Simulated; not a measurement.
# Sc2O2Cl2, Hartree-Fock: a self-consistent calculation at fixed positions

Program: an electronic-structure code (development build), plane waves with its own PAW datasets. The cell is a known structure type with other elements put in, at an estimated volume. It was generated, and needn't be a real material.

## Input

Lengths are in Å, energies in eV and positions fractional. Keys for the starting density, mixing and convergence are left out.

```yaml
crystal:
  lattice:
    - [3.596413, 0.0, 0.0]
    - [0.0, 3.596413, 0.0]
    - [0.0, 0.0, 7.345884]
  atoms:
    - { symbol: Sc, position: [0.0, 0.5, 0.145] }
    - { symbol: Sc, position: [0.5, 0.0, 0.855] }
    - { symbol: O, position: [0.0, 0.0, 0.0] }
    - { symbol: O, position: [0.5, 0.5, 0.0] }
    - { symbol: Cl, position: [0.0, 0.5, 0.66] }
    - { symbol: Cl, position: [0.5, 0.0, 0.34] }
kpoints:
  mp_grid: { grid: [3, 3, 2], shift: [0, 0, 0] }
magnetization:
  spin_polarized: false
scf:
  occupations: { method: fermi_dirac }
hamiltonian:
  pseudopotentials: { kind: paw }
  xc: hf
basis:
  ecutwfc: 420
```

## Result

The hybrid ran on the mesh above. Its free energy and density were then corrected to a 5×5×3 mesh, by adding the change that a PBE run showed between the two meshes.

- Free energy: -7492.7562 eV per cell, -1248.7927 eV per atom (its zero depends on the PAW datasets)
- Valence electrons: 48
- k-points at the start of the run: 6
- Spin: not polarised

Electrons near each atom are the smooth valence density's integral over a sphere (radii in Å: Sc 1.40, O 0.95, Cl 1.28). The spheres may overlap, only waves up to 11 Å⁻¹ are summed, and the values aren't ionic charges.

| Atom | Electrons |
|---|---|
| Sc 1 | 9.52 |
| Sc 2 | 9.52 |
| O 3 | 5.98 |
| O 4 | 5.98 |
| Cl 5 | 6.32 |
| Cl 6 | 6.32 |

Long-wave Fourier components of the smooth valence density, as its integral over the cell times exp(-iG·r), in electrons:

| h k l | d, Å | Re | Im |
|---|---|---|---|
| 0 0 1 | 7.346 | 16.7 | 0.00 |
| 0 0 2 | 3.673 | 3.25 | 0.00 |
| 0 1 1 | 3.230 | 0.00 | 3.42 |
| 0 1 -1 | 3.230 | 0.00 | -3.42 |
| 1 0 1 | 3.230 | 0.00 | -3.42 |
| 1 0 -1 | 3.230 | 0.00 | 3.42 |
| 0 1 2 | 2.570 | 0.00 | 15.3 |
| 0 1 -2 | 2.570 | 0.00 | -15.3 |
| 1 0 2 | 2.570 | 0.00 | -15.3 |
| 1 0 -2 | 2.570 | 0.00 | 15.3 |
| 1 1 0 | 2.543 | -7.50 | 0.00 |
| 1 -1 0 | 2.543 | -7.50 | 0.00 |
| 0 0 3 | 2.449 | 3.37 | 0.00 |
| 1 1 1 | 2.403 | 4.23 | 0.00 |

This state isn't known to be the ground state.
